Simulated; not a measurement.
# Ni2La3N3B2, PBE: a self-consistent calculation at fixed positions

Program: an electronic-structure code (development build), plane waves with its own PAW datasets. The cell is strained, with displaced atoms. It was generated, and needn't be a real material.

## Input

Lengths are in Å, energies in eV and positions fractional. Keys for the starting density, mixing and convergence are left out.

```yaml
crystal:
  lattice:
    - [0.011227, 3.817238, 0.023136]
    - [3.814545, 0.011227, 0.020324]
    - [1.856573, 1.850128, -10.535475]
  atoms:
    - { symbol: Ni, position: [0.230848, 0.755242, 0.507708] }
    - { symbol: Ni, position: [0.761422, 0.25207, 0.485636] }
    - { symbol: La, position: [0.623573, 0.609817, 0.739013] }
    - { symbol: La, position: [0.356305, 0.365996, 0.247224] }
    - { symbol: "N", position: [0.141756, 0.087476, 0.740866] }
    - { symbol: "N", position: [0.877245, 0.873149, 0.260177] }
    - { symbol: "N", position: [0.461035, 0.454537, 0.999715] }
    - { symbol: La, position: [0.981783, 0.973251, 0.011902] }
    - { symbol: B, position: [0.218261, 0.217393, 0.550496] }
    - { symbol: B, position: [0.782875, 0.764703, 0.435005] }
kpoints:
  mp_grid: { grid: [5, 5, 2], shift: [0.0, 0.5, 0.5] }
magnetization:
  spin_polarized: false
scf:
  occupations: { method: fermi_dirac }
  lower_state_search: "off"
hamiltonian:
  pseudopotentials: { kind: paw }
  xc: pbe
basis:
  ecutwfc: 420
```

## Result

- Free energy: -31900.7646 eV per cell, -3190.0765 eV per atom (its zero depends on the PAW datasets)
- Energy extrapolated to zero smearing: -31900.7286 eV per cell
- Valence electrons: 90
- k-points at the start of the run: 25
- Spin: not polarised

Electrons near each atom are the smooth valence density's integral over a sphere (radii in Å: Ni 1.38, La 1.40, N 1.02, B 1.15). The spheres may overlap, only waves up to 11 Å⁻¹ are summed, and the values aren't ionic charges.

| Atom | Electrons |
|---|---|
| Ni 1 | 18.29 |
| Ni 2 | 18.29 |
| La 3 | 8.20 |
| La 4 | 8.25 |
| N 5 | 4.64 |
| N 6 | 4.71 |
| N 7 | 4.68 |
| La 8 | 8.22 |
| B 9 | 2.97 |
| B 10 | 2.98 |

Long-wave Fourier components of the smooth valence density, as its integral over the cell times exp(-iG·r), in electrons:

| h k l | d, Å | Re | Im |
|---|---|---|---|
| 0 0 1 | 10.556 | -26.5 | -1.72 |
| 0 0 2 | 5.278 | 23.7 | -0.73 |
| 1 0 0 | 3.764 | 3.16 | -1.13 |
| 0 1 0 | 3.761 | 0.61 | -0.07 |
| 1 0 1 | 3.748 | -1.09 | -2.01 |
| 0 1 1 | 3.747 | -2.86 | -0.89 |
| 0 0 3 | 3.519 | -19.0 | -3.07 |
| 1 0 -1 | 3.372 | -3.89 | 0.53 |
| 0 1 -1 | 3.368 | 3.06 | -0.43 |
| 0 1 2 | 3.339 | 4.46 | -0.76 |
| 1 0 2 | 3.338 | -0.66 | 0.05 |
| 1 0 -2 | 2.849 | 9.09 | -0.01 |
| 0 1 -2 | 2.845 | -0.95 | -0.28 |
| 0 1 3 | 2.816 | -2.08 | -0.44 |

This state isn't known to be the ground state.
